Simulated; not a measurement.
# IKH2, r2SCAN: a self-consistent calculation at fixed positions

Program: an electronic-structure code (development build), plane waves with its own PAW datasets. The cell is a known structure type with other elements put in, then strained and with its atoms displaced. It was generated, and needn't be a real material.

## Input

Lengths are in Å, energies in eV and positions fractional. Keys for the starting density, mixing and convergence are left out.

```yaml
crystal:
  lattice:
    - [4.737311, -0.056949, 0.070036]
    - [1.514355, 4.524364, 0.049816]
    - [1.618741, 1.136794, 4.281261]
  atoms:
    - { symbol: I, position: [0.495462, 0.484058, 0.502003] }
    - { symbol: K, position: [0.009966, 0.016354, 0.016337] }
    - { symbol: H, position: [0.34106, 0.253891, 0.322405] }
    - { symbol: H, position: [0.66378, 0.698558, 0.732729] }
kpoints:
  mp_grid: { grid: [4, 4, 4], shift: [0.0, 0.0, 0.0] }
magnetization:
  spin_polarized: false
scf:
  occupations: { method: fermi_dirac, width: 0.0902 }
  lower_state_search: "off"
hamiltonian:
  pseudopotentials: { kind: paw }
  xc: r2scan
basis:
  ecutwfc: 500
```

## Result

- Free energy: -9102.6841 eV per cell, -2275.6710 eV per atom (its zero depends on the PAW datasets)
- Energy extrapolated to zero smearing: -9102.6841 eV per cell
- Valence electrons: 28
- k-points at the start of the run: 36
- Spin: not polarised

Electrons near each atom are the smooth valence density's integral over a sphere (radii in Å: I 1.40, K 1.40, H 0.66). The spheres may overlap, only waves up to 11 Å⁻¹ are summed, and the values aren't ionic charges.

| Atom | Electrons |
|---|---|
| I 1 | 15.02 |
| K 2 | 7.80 |
| H 3 | 0.59 |
| H 4 | 0.57 |

Long-wave Fourier components of the smooth valence density, as its integral over the cell times exp(-iG·r), in electrons:

| h k l | d, Å | Re | Im |
|---|---|---|---|
| 0 1 0 | 4.376 | -6.75 | -1.98 |
| 1 0 0 | 4.334 | -7.40 | -0.72 |
| 0 0 1 | 4.250 | -6.89 | -0.36 |
| 1 0 1 | 3.569 | 16.1 | -0.60 |
| 0 1 1 | 3.563 | 15.7 | -0.15 |
| 1 1 1 | 3.539 | -4.57 | -2.95 |
| 1 1 0 | 3.462 | 15.5 | 0.34 |
| 1 -1 0 | 2.801 | 15.3 | -0.68 |
| 0 1 -1 | 2.708 | 14.8 | 1.42 |
| 1 0 -1 | 2.685 | 14.7 | 0.74 |
| 1 -1 1 | 2.347 | -4.52 | 0.64 |
| 1 -1 -1 | 2.330 | -3.84 | 0.99 |
| 1 2 1 | 2.321 | 11.6 | 0.38 |
| 1 1 2 | 2.312 | 11.6 | -0.59 |

This state isn't known to be the ground state.
